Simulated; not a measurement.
# Cu2Al2Cl4, PBE: a self-consistent calculation at fixed positions

Program: an electronic-structure code (development build), plane waves with its own PAW datasets. The cell is a known structure type with other elements put in, then strained and with its atoms displaced. It was generated, and needn't be a real material.

## Input

Lengths are in Å, energies in eV and positions fractional. Keys for the starting density, mixing and convergence are left out.

```yaml
crystal:
  lattice:
    - [-0.010448, 5.616065, 0.001008]
    - [5.615163, -0.010448, 0.020784]
    - [2.782008, 2.801822, -5.520594]
  atoms:
    - { symbol: Cu, position: [0.980824, 0.988454, 0.995301] }
    - { symbol: Cu, position: [0.790563, 0.182334, 0.519394] }
    - { symbol: Al, position: [0.526261, 0.517455, 0.971153] }
    - { symbol: Al, position: [0.23952, 0.748468, 0.495427] }
    - { symbol: Cl, position: [0.342221, 0.418022, 0.696951] }
    - { symbol: Cl, position: [0.615992, 0.108745, 0.22168] }
    - { symbol: Cl, position: [0.900436, 0.874999, 0.74434] }
    - { symbol: Cl, position: [0.124669, 0.585765, 0.281253] }
kpoints:
  mp_grid: { grid: [4, 4, 3], shift: [0.0, 0.0, 0.0] }
magnetization:
  spin_polarized: false
scf:
  occupations: { method: fermi_dirac, width: 0.021 }
  lower_state_search: "off"
hamiltonian:
  pseudopotentials: { kind: paw }
  xc: pbe
basis:
  ecutwfc: 420
```

## Result

- Free energy: -18641.7464 eV per cell, -2330.2183 eV per atom (its zero depends on the PAW datasets)
- Energy extrapolated to zero smearing: -18641.7426 eV per cell
- Valence electrons: 72
- k-points at the start of the run: 26
- Spin: not polarised

Electrons near each atom are the smooth valence density's integral over a sphere (radii in Å: Cu 1.40, Al 1.40, Cl 1.28). The spheres may overlap, only waves up to 11 Å⁻¹ are summed, and the values aren't ionic charges.

| Atom | Electrons |
|---|---|
| Cu 1 | 18.39 |
| Cu 2 | 18.47 |
| Al 3 | 1.99 |
| Al 4 | 2.50 |
| Cl 5 | 6.34 |
| Cl 6 | 6.29 |
| Cl 7 | 6.51 |
| Cl 8 | 6.29 |

Long-wave Fourier components of the smooth valence density, as its integral over the cell times exp(-iG·r), in electrons:

| h k l | d, Å | Re | Im |
|---|---|---|---|
| 0 0 1 | 5.531 | -2.02 | 2.79 |
| 0 1 0 | 5.022 | 21.1 | -12.1 |
| 1 0 0 | 5.008 | 20.9 | 15.6 |
| 1 0 1 | 5.007 | 9.09 | -7.33 |
| 0 1 1 | 4.992 | 11.4 | 15.6 |
| 1 -1 0 | 3.978 | 3.17 | 13.6 |
| 1 1 1 | 3.963 | -0.31 | 3.71 |
| 1 -1 1 | 3.237 | 25.4 | 4.14 |
| 1 1 0 | 3.230 | 30.1 | 20.3 |
| 1 -1 -1 | 3.222 | 27.7 | -22.8 |
| 1 1 2 | 3.213 | 33.8 | -11.1 |
| 0 1 -1 | 3.093 | 9.89 | 12.8 |
| 1 0 -1 | 3.083 | 11.1 | -11.8 |
| 1 0 2 | 3.082 | 20.0 | 18.2 |

This state isn't known to be the ground state.
